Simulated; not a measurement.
# Nb10P4, PBE: a self-consistent calculation at fixed positions

Program: an electronic-structure code (development build), plane waves with its own PAW datasets. The cell is a known structure type with other elements put in, at an estimated volume. It was generated, and needn't be a real material.

## Input

Lengths are in Å, energies in eV and positions fractional. Keys for the starting density, mixing and convergence are left out.

```yaml
crystal:
  lattice:
    - [0.0, 5.213369, 0.0]
    - [6.634018, -2.606684, 0.0]
    - [0.778175, 0.0, -5.741162]
  atoms:
    - { symbol: Nb, position: [0.192, 0.198, 0.564] }
    - { symbol: Nb, position: [0.994, 0.802, 0.936] }
    - { symbol: Nb, position: [0.808, 0.802, 0.436] }
    - { symbol: Nb, position: [0.006, 0.198, 0.064] }
    - { symbol: Nb, position: [0.818, 0.444, 0.7] }
    - { symbol: Nb, position: [0.374, 0.556, 0.8] }
    - { symbol: Nb, position: [0.182, 0.556, 0.3] }
    - { symbol: Nb, position: [0.626, 0.444, 0.2] }
    - { symbol: Nb, position: [0.591, 0.0, 0.75] }
    - { symbol: Nb, position: [0.409, 0.0, 0.25] }
    - { symbol: P, position: [0.4163, 0.2246, 0.9257] }
    - { symbol: P, position: [0.1917, 0.7754, 0.5743] }
    - { symbol: P, position: [0.5837, 0.7754, 0.0743] }
    - { symbol: P, position: [0.8083, 0.2246, 0.4257] }
kpoints:
  mp_grid: { grid: [4, 3, 3], shift: [0.5, 0.5, 0.0] }
magnetization:
  spin_polarized: false
scf:
  occupations: { method: gaussian, width: 0.2624 }
  lower_state_search: "off"
hamiltonian:
  pseudopotentials: { kind: paw }
  xc: pbe
basis:
  ecutwfc: 420
```

## Result

- Free energy: -48548.4878 eV per cell, -3467.7491 eV per atom (its zero depends on the PAW datasets)
- Energy extrapolated to zero smearing: -48548.3459 eV per cell
- Valence electrons: 150
- k-points at the start of the run: 18
- Spin: not polarised

Electrons near each atom are the smooth valence density's integral over a sphere (radii in Å: Nb 1.40, P 1.39). The spheres may overlap, only waves up to 11 Å⁻¹ are summed, and the values aren't ionic charges.

| Atom | Electrons |
|---|---|
| Nb 1 | 11.83 |
| Nb 2 | 11.83 |
| Nb 3 | 11.83 |
| Nb 4 | 11.83 |
| Nb 5 | 11.94 |
| Nb 6 | 11.94 |
| Nb 7 | 11.94 |
| Nb 8 | 11.94 |
| Nb 9 | 12.10 |
| Nb 10 | 12.10 |
| P 11 | 6.03 |
| P 12 | 6.03 |
| P 13 | 6.03 |
| P 14 | 6.03 |

Long-wave Fourier components of the smooth valence density, as its integral over the cell times exp(-iG·r), in electrons:

| h k l | d, Å | Re | Im |
|---|---|---|---|
| 0 1 0 | 6.574 | -2.71 | 0.00 |
| 1 0 0 | 4.846 | 1.09 | 0.00 |
| 1 -1 0 | 4.846 | 1.09 | 0.00 |
| 1 0 1 | 3.797 | -4.84 | 0.00 |
| 1 -1 -1 | 3.797 | 4.84 | 0.00 |
| 1 0 -1 | 3.616 | 1.56 | 0.00 |
| 1 -1 1 | 3.616 | -1.56 | 0.00 |
| 1 1 0 | 3.355 | -6.21 | 0.00 |
| 1 -2 0 | 3.355 | -6.21 | 0.00 |
| 0 2 0 | 3.287 | 5.93 | 0.00 |
| 1 1 1 | 3.036 | 8.68 | 0.00 |
| 1 -2 -1 | 3.036 | -8.68 | 0.00 |
| 0 0 2 | 2.871 | -12.2 | 0.00 |
| 1 1 -1 | 2.775 | 14.2 | 0.00 |

This state isn't known to be the ground state.
